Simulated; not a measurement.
# Fe2P2Mn4Ir2, a composed functional: a self-consistent calculation at fixed positions

Program: an electronic-structure code (development build), plane waves with its own PAW datasets. The cell is a stack of two films. It was generated, and needn't be a real material.

## Input

Lengths are in Å, energies in eV and positions fractional. Keys for the starting density, mixing and convergence are left out.

```yaml
crystal:
  lattice:
    - [3.653262, 0.011481, -0.073682]
    - [0.011815, 3.752425, -0.033633]
    - [-0.20236, -0.089758, 10.019637]
  atoms:
    - { symbol: Fe, position: [0.20223, 0.400648, 0.277689] }
    - { symbol: Fe, position: [0.702644, 0.886746, 0.281296] }
    - { symbol: P, position: [0.205785, 0.879445, 0.141505] }
    - { symbol: P, position: [0.684933, 0.404513, 0.422649] }
    - { symbol: Mn, position: [0.196474, 0.903547, 0.475675] }
    - { symbol: Mn, position: [0.724748, 0.407322, 0.097815] }
    - { symbol: Mn, position: [0.375704, 0.85964, 0.695159] }
    - { symbol: Mn, position: [0.377193, 0.382073, 0.894262] }
    - { symbol: Ir, position: [0.885738, 0.873693, 0.89823] }
    - { symbol: Ir, position: [0.867596, 0.375545, 0.701554] }
kpoints:
  mp_grid: { grid: [5, 5, 2], shift: [0.5, 0.0, 0.0] }
magnetization:
  spin_polarized: false
scf:
  occupations: { method: methfessel_paxton, width: 0.0437 }
  lower_state_search: "off"
hamiltonian:
  pseudopotentials: { kind: paw }
  xc: { exchange: b88, correlation: lda }
basis:
  ecutwfc: 420
```

## Result

- Free energy: -50434.8609 eV per cell, -5043.4861 eV per atom (its zero depends on the PAW datasets)
- Energy extrapolated to zero smearing: -50434.8611 eV per cell
- Valence electrons: 136
- k-points at the start of the run: 26
- Spin: not polarised

Electrons near each atom are the smooth valence density's integral over a sphere (radii in Å: Fe 1.40, P 1.39, Mn 1.40, Ir 1.40). The spheres may overlap, only waves up to 11 Å⁻¹ are summed, and the values aren't ionic charges.

| Atom | Electrons |
|---|---|
| Fe 1 | 16.35 |
| Fe 2 | 16.33 |
| P 3 | 5.00 |
| P 4 | 4.87 |
| Mn 5 | 14.47 |
| Mn 6 | 14.67 |
| Mn 7 | 14.74 |
| Mn 8 | 14.75 |
| Ir 9 | 16.04 |
| Ir 10 | 15.97 |

Long-wave Fourier components of the smooth valence density, as its integral over the cell times exp(-iG·r), in electrons:

| h k l | d, Å | Re | Im |
|---|---|---|---|
| 0 0 1 | 10.012 | 5.27 | 0.94 |
| 0 0 2 | 5.006 | -22.6 | 11.0 |
| 0 1 0 | 3.752 | -2.44 | 2.69 |
| 1 0 0 | 3.651 | 1.87 | 0.56 |
| 0 1 -1 | 3.534 | -12.7 | -12.8 |
| 0 1 1 | 3.493 | -16.4 | -6.69 |
| 1 0 -1 | 3.475 | -6.99 | 16.0 |
| 1 0 1 | 3.386 | 1.06 | 16.1 |
| 0 0 3 | 3.337 | 7.67 | 10.0 |
| 0 1 -2 | 3.028 | 10.4 | -5.31 |
| 1 0 -2 | 3.008 | -6.81 | -6.90 |
| 0 1 2 | 2.977 | 1.15 | 9.65 |
| 1 0 2 | 2.895 | 12.1 | -2.45 |
| 1 1 0 | 2.624 | 1.27 | -1.94 |

This state isn't known to be the ground state.
